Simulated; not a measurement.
# O6KClAs4, a composed functional: a self-consistent calculation at fixed positions

Program: an electronic-structure code (development build), plane waves with its own PAW datasets. The cell is a known structure type with other elements put in, at an estimated volume, with no exact symmetry. It was generated, and needn't be a real material.

## Input

Lengths are in Å, energies in eV and positions fractional. Keys for the starting density, mixing and convergence are left out.

```yaml
crystal:
  lattice:
    - [5.39404122, -0.06767798, 0.00542802]
    - [-2.7556308, 4.66114562, -0.01580999]
    - [0.00917784, -0.02556748, 9.09044096]
  atoms:
    - { symbol: O, position: [0.525417, 0.057459, 0.323376] }
    - { symbol: O, position: [0.4564, 0.462956, 0.309461] }
    - { symbol: O, position: [0.001837, 0.498235, 0.313203] }
    - { symbol: O, position: [0.012647, 0.468764, 0.686848] }
    - { symbol: O, position: [0.501147, 0.503701, 0.692376] }
    - { symbol: O, position: [0.522512, 0.020622, 0.691855] }
    - { symbol: K, position: [0.987158, 0.005794, 0.515183] }
    - { symbol: Cl, position: [0.970419, 0.983788, 0.989853] }
    - { symbol: As, position: [0.322208, 0.676427, 0.219829] }
    - { symbol: As, position: [0.70038, 0.330196, 0.19271] }
    - { symbol: As, position: [0.367787, 0.656788, 0.788667] }
    - { symbol: As, position: [0.679312, 0.346724, 0.783765] }
kpoints:
  mp_grid: { grid: [4, 4, 2], shift: [0.0, 0.0, 0.0] }
magnetization:
  spin_polarized: false
scf:
  occupations: { method: fermi_dirac }
  lower_state_search: "off"
hamiltonian:
  pseudopotentials: { kind: paw }
  xc: { exchange: { pbe: 0.47, rpw86: 0.53 }, correlation: lyp }
basis:
  ecutwfc: 420
```

## Result

- Free energy: -25557.2517 eV per cell, -2129.7710 eV per atom (its zero depends on the PAW datasets)
- Energy extrapolated to zero smearing: -25557.2517 eV per cell
- Valence electrons: 112
- k-points at the start of the run: 20
- Spin: not polarised

Electrons near each atom are the smooth valence density's integral over a sphere (radii in Å: O 0.95, K 1.40, Cl 1.28, As 1.40). The spheres may overlap, only waves up to 11 Å⁻¹ are summed, and the values aren't ionic charges.

| Atom | Electrons |
|---|---|
| O 1 | 5.73 |
| O 2 | 5.63 |
| O 3 | 5.88 |
| O 4 | 5.77 |
| O 5 | 5.99 |
| O 6 | 5.80 |
| K 7 | 7.78 |
| Cl 8 | 6.15 |
| As 9 | 14.91 |
| As 10 | 14.83 |
| As 11 | 15.31 |
| As 12 | 15.33 |

Long-wave Fourier components of the smooth valence density, as its integral over the cell times exp(-iG·r), in electrons:

| h k l | d, Å | Re | Im |
|---|---|---|---|
| 0 0 1 | 9.090 | -1.02 | 1.84 |
| 1 -1 0 | 4.711 | -23.2 | 4.18 |
| 0 1 0 | 4.626 | -23.7 | -4.15 |
| 1 0 0 | 4.609 | -20.9 | 3.84 |
| 0 0 2 | 4.545 | -52.2 | -1.52 |
| 1 -1 1 | 4.191 | -5.22 | 5.53 |
| 1 -1 -1 | 4.175 | -1.02 | -7.98 |
| 0 1 -1 | 4.132 | -2.98 | 2.46 |
| 0 1 1 | 4.114 | -4.44 | 0.35 |
| 1 0 -1 | 4.113 | 0.07 | 6.07 |
| 1 0 1 | 4.109 | -5.80 | -1.03 |
| 1 -1 2 | 3.278 | 31.8 | 0.35 |
| 1 -1 -2 | 3.264 | 34.2 | -5.10 |
| 0 1 -2 | 3.251 | 36.7 | 1.74 |

This state isn't known to be the ground state.
